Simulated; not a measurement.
# NiEr3La, r2SCAN: a self-consistent calculation at fixed positions

Program: an electronic-structure code (development build), plane waves with its own PAW datasets. The cell is a known structure type with other elements put in, at an estimated volume. It was generated, and needn't be a real material.

## Input

Lengths are in Å, energies in eV and positions fractional. Keys for the starting density, mixing and convergence are left out.

```yaml
crystal:
  lattice:
    - [4.70193927, 0.0, 0.0]
    - [0.0, 4.70193927, 0.0]
    - [0.0, 0.0, 4.70193927]
  atoms:
    - { symbol: Ni, position: [0.5, 0.5, 0.5] }
    - { symbol: Er, position: [0.5, 0.5, 0.0] }
    - { symbol: Er, position: [0.0, 0.5, 0.5] }
    - { symbol: Er, position: [0.5, 0.0, 0.5] }
    - { symbol: La, position: [0.0, 0.0, 0.0] }
kpoints:
  mp_grid: { grid: [4, 4, 4], shift: [0.5, 0.5, 0.5] }
magnetization:
  spin_polarized: true
scf:
  occupations: { method: fermi_dirac }
hamiltonian:
  pseudopotentials: { kind: paw }
  xc: r2scan
basis:
  ecutwfc: 500
```

## Result

- Free energy: -48405.8650 eV per cell, -9681.1730 eV per atom (its zero depends on the PAW datasets)
- Energy extrapolated to zero smearing: -48405.7520 eV per cell
- Valence electrons: 95
- k-points at the start of the run: 32 (the crystal's symmetry wasn't imposed)
- Spin: collinear
- Total spin moment of the cell: about 9.8 μB

Electrons near each atom are the smooth valence density's integral over a sphere (radii in Å: Ni 1.38, Er 1.40, La 1.40). The spheres may overlap, only waves up to 11 Å⁻¹ are summed, and the values aren't ionic charges. The spin moments are the program's own, from other spheres that don't overlap.

| Atom | Electrons | Spin moment, μB |
|---|---|---|
| Ni 1 | 18.76 | 0.11 |
| Er 2 | 20.28 | 2.96 |
| Er 3 | 20.28 | 2.96 |
| Er 4 | 20.28 | 2.96 |
| La 5 | 8.46 | 0.12 |

Long-wave Fourier components of the smooth valence density, as its integral over the cell times exp(-iG·r), in electrons:

| h k l | d, Å | Re | Im |
|---|---|---|---|
| 0 0 1 | 4.702 | -27.0 | 0.00 |
| 0 1 0 | 4.702 | -27.0 | 0.00 |
| 1 0 0 | 4.702 | -27.0 | 0.00 |
| 0 1 1 | 3.325 | 3.68 | 0.00 |
| 0 1 -1 | 3.325 | 3.68 | 0.00 |
| 1 0 1 | 3.325 | 3.68 | 0.00 |
| 1 0 -1 | 3.325 | 3.68 | 0.00 |
| 1 1 0 | 3.325 | 3.68 | 0.00 |
| 1 -1 0 | 3.325 | 3.68 | 0.00 |
| 1 1 1 | 2.715 | 30.4 | 0.00 |
| 1 1 -1 | 2.715 | 30.4 | 0.00 |
| 1 -1 1 | 2.715 | 30.4 | 0.00 |
| 1 -1 -1 | 2.715 | 30.4 | 0.00 |
| 0 0 2 | 2.351 | 50.0 | 0.00 |

This state isn't known to be the ground state. An open f shell has many self-consistent states, and a run often ends in a higher one.
